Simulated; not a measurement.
# Co4Ce2Li2, PBE: a self-consistent calculation at fixed positions

Program: an electronic-structure code (development build), plane waves with its own PAW datasets. The cell is a known structure type with other elements put in, at an estimated volume. It was generated, and needn't be a real material.

## Input

Lengths are in Å, energies in eV and positions fractional. Keys for the starting density, mixing and convergence are left out.

```yaml
crystal:
  lattice:
    - [3.92056169, 0.0, 0.0]
    - [1.96028035, -7.96813311, 0.0]
    - [0.0, 0.0, -3.99024106]
  atoms:
    - { symbol: Co, position: [0.459, 0.082, 0.75] }
    - { symbol: Co, position: [0.541, 0.918, 0.25] }
    - { symbol: Ce, position: [0.099, 0.802, 0.75] }
    - { symbol: Ce, position: [0.901, 0.198, 0.25] }
    - { symbol: Co, position: [0.754, 0.492, 0.75] }
    - { symbol: Co, position: [0.246, 0.508, 0.25] }
    - { symbol: Li, position: [0.316, 0.368, 0.75] }
    - { symbol: Li, position: [0.684, 0.632, 0.25] }
kpoints:
  mp_grid: { grid: [5, 3, 5], shift: [0.5, 0.5, 0.5] }
magnetization:
  spin_polarized: true
scf:
  occupations: { method: fermi_dirac }
hamiltonian:
  pseudopotentials: { kind: paw }
  xc: pbe
basis:
  ecutwfc: 420
```

## Result

- Free energy: -34063.2044 eV per cell, -4257.9005 eV per atom (its zero depends on the PAW datasets)
- Energy extrapolated to zero smearing: -34062.9854 eV per cell
- Valence electrons: 98
- k-points at the start of the run: 24
- Spin: collinear
- Total spin moment of the cell: about 1.8 μB

Electrons near each atom are the smooth valence density's integral over a sphere (radii in Å: Co 1.39, Ce 1.40, Li 1.40). The spheres may overlap, only waves up to 11 Å⁻¹ are summed, and the values aren't ionic charges. The spin moments are the program's own, from other spheres that don't overlap.

| Atom | Electrons | Spin moment, μB |
|---|---|---|
| Co 1 | 16.73 | 0.80 |
| Co 2 | 16.73 | 0.80 |
| Ce 3 | 9.37 | -0.60 |
| Ce 4 | 9.37 | -0.60 |
| Co 5 | 16.52 | 0.97 |
| Co 6 | 16.52 | 0.97 |
| Li 7 | 3.71 | -0.01 |
| Li 8 | 3.71 | -0.01 |

Long-wave Fourier components of the smooth valence density, as its integral over the cell times exp(-iG·r), in electrons:

| h k l | d, Å | Re | Im |
|---|---|---|---|
| 0 1 0 | 7.968 | -1.30 | 0.00 |
| 0 2 0 | 3.984 | 31.9 | 0.00 |
| 1 0 0 | 3.807 | -17.7 | 0.00 |
| 1 1 0 | 3.807 | -17.7 | 0.00 |
| 0 1 1 | 3.568 | 6.75 | 0.00 |
| 0 1 -1 | 3.568 | -6.75 | 0.00 |
| 1 2 0 | 3.155 | -19.7 | 0.00 |
| 1 -1 0 | 3.155 | -19.7 | 0.00 |
| 0 2 1 | 2.819 | 9.87 | 0.00 |
| 0 2 -1 | 2.819 | -9.87 | 0.00 |
| 1 0 1 | 2.755 | -10.1 | 0.00 |
| 1 0 -1 | 2.755 | 10.1 | 0.00 |
| 1 1 1 | 2.755 | 10.1 | 0.00 |
| 1 1 -1 | 2.755 | -10.1 | 0.00 |

This state isn't known to be the ground state. An open f shell has many self-consistent states, and a run often ends in a higher one.
